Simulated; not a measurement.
# Lu2Rh2, a composed functional: a self-consistent calculation at fixed positions

Program: an electronic-structure code (development build), plane waves with its own PAW datasets. The cell is a slab in vacuum. It was generated, and needn't be a real material.

## Input

Lengths are in Å, energies in eV and positions fractional. Keys for the starting density, mixing and convergence are left out.

```yaml
crystal:
  lattice:
    - [3.391143, 0.0, 0.0]
    - [0.074279, -3.446739, 0.0]
    - [0.0, 0.0, 21.89228898]
  atoms:
    - { symbol: Lu, position: [0.029191, 0.979974, 0.45656871] }
    - { symbol: Lu, position: [0.031999, 0.951895, 0.61173544] }
    - { symbol: Rh, position: [0.501513, 0.519998, 0.38826456] }
    - { symbol: Rh, position: [0.479243, 0.465787, 0.53651363] }
kpoints:
  mp_grid: { grid: [5, 5, 1], shift: [0.0, 0.0, 0.0] }
magnetization:
  spin_polarized: false
scf:
  occupations: { method: fermi_dirac }
  lower_state_search: "off"
hamiltonian:
  pseudopotentials: { kind: paw }
  xc: { exchange: { pbe: 0.61, rpw86: 0.39 }, correlation: pbe }
efield:
  axis: 3
  dipole_correction: true
  amplitude: -0.203
basis:
  ecutwfc: 420
```

## Result

- Free energy: -42360.4134 eV per cell, -10590.1034 eV per atom (its zero depends on the PAW datasets)
- Energy extrapolated to zero smearing: -42360.3392 eV per cell
- Valence electrons: 84
- k-points at the start of the run: 13
- Spin: not polarised

Electrons near each atom are the smooth valence density's integral over a sphere (radii in Å: Lu 1.40, Rh 1.40). The spheres may overlap, only waves up to 11 Å⁻¹ are summed, and the values aren't ionic charges.

| Atom | Electrons |
|---|---|
| Lu 1 | 23.02 |
| Lu 2 | 22.84 |
| Rh 3 | 16.05 |
| Rh 4 | 16.20 |

Long-wave Fourier components of the smooth valence density, as the integral over the cell of the density times exp(-iG·r), in electrons:

| h k l | d, Å | Re | Im |
|---|---|---|---|
| 0 0 1 | 21.892 | -72.0 | 2.28 |
| 0 0 2 | 10.946 | 42.0 | -2.32 |
| 0 0 3 | 7.297 | -8.22 | -0.57 |
| 0 0 4 | 5.473 | -15.4 | 5.36 |
| 0 0 5 | 4.378 | 22.2 | -10.1 |
| 0 0 6 | 3.649 | -14.3 | 12.7 |
| 0 1 0 | 3.447 | 12.4 | 6.73 |
| 0 1 1 | 3.405 | -12.0 | 6.09 |
| 0 1 -1 | 3.405 | -9.35 | -16.2 |
| 1 0 0 | 3.390 | 12.4 | -8.46 |
| 1 0 1 | 3.350 | -8.77 | 18.8 |
| 1 0 -1 | 3.350 | -12.5 | -4.00 |
| 0 1 2 | 3.288 | 7.72 | -12.9 |
| 0 1 -2 | 3.288 | 4.59 | 14.7 |

This state isn't known to be the ground state.
